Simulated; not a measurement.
# Er2Co2Si2, r2SCAN: a self-consistent calculation at fixed positions

Program: an electronic-structure code (development build), plane waves with its own PAW datasets. The cell is a known structure type with other elements put in, at an estimated volume. It was generated, and needn't be a real material.

## Input

Lengths are in Å, energies in eV and positions fractional. Keys for the starting density, mixing and convergence are left out.

```yaml
crystal:
  lattice:
    - [3.880303, 0.0, 0.0]
    - [0.0, 3.880303, 0.0]
    - [0.0, 0.0, 6.91807]
  atoms:
    - { symbol: Er, position: [0.25, 0.25, 0.661] }
    - { symbol: Er, position: [0.75, 0.75, 0.339] }
    - { symbol: Co, position: [0.75, 0.25, 0.0] }
    - { symbol: Co, position: [0.25, 0.75, 0.0] }
    - { symbol: Si, position: [0.25, 0.25, 0.22] }
    - { symbol: Si, position: [0.75, 0.75, 0.78] }
kpoints:
  mp_grid: { grid: [5, 5, 3], shift: [0.0, 0.0, 0.5] }
magnetization:
  spin_polarized: false
scf:
  occupations: { method: fermi_dirac }
  lower_state_search: standard
hamiltonian:
  pseudopotentials: { kind: paw }
  xc: r2scan
basis:
  ecutwfc: 500
```

## Result

- Free energy: -35737.4318 eV per cell, -5956.2386 eV per atom (its zero depends on the PAW datasets)
- Energy extrapolated to zero smearing: -35737.0475 eV per cell
- Valence electrons: 86
- k-points at the start of the run: 38 (the crystal's symmetry wasn't imposed)
- Spin: not polarised

Electrons near each atom are the smooth valence density's integral over a sphere (radii in Å: Er 1.40, Co 1.39, Si 1.40). The spheres may overlap, only waves up to 11 Å⁻¹ are summed, and the values aren't ionic charges.

| Atom | Electrons |
|---|---|
| Er 1 | 20.08 |
| Er 2 | 20.08 |
| Co 3 | 16.79 |
| Co 4 | 16.79 |
| Si 5 | 3.57 |
| Si 6 | 3.57 |

Long-wave Fourier components of the smooth valence density, as the integral over the cell of the density times exp(-iG·r), in electrons:

| h k l | d, Å | Re | Im |
|---|---|---|---|
| 0 0 1 | 6.918 | 12.0 | 0.00 |
| 0 0 2 | 3.459 | 10.1 | 0.00 |
| 0 1 1 | 3.384 | 23.6 | 0.01 |
| 0 1 -1 | 3.384 | -23.6 | 0.01 |
| 1 0 1 | 3.384 | 23.6 | -0.01 |
| 1 0 -1 | 3.384 | -23.6 | -0.01 |
| 1 1 0 | 2.744 | -4.89 | 0.00 |
| 1 -1 0 | 2.744 | 4.89 | 0.00 |
| 0 1 2 | 2.582 | -23.8 | -0.01 |
| 0 1 -2 | 2.582 | 23.8 | -0.01 |
| 1 0 2 | 2.582 | -23.8 | 0.01 |
| 1 0 -2 | 2.582 | 23.8 | 0.01 |
| 1 1 1 | 2.550 | 36.5 | 0.00 |
| 1 1 -1 | 2.550 | 36.5 | 0.00 |

This state isn't known to be the ground state. Spin polarisation was switched off, and a magnetic state may lie much lower.
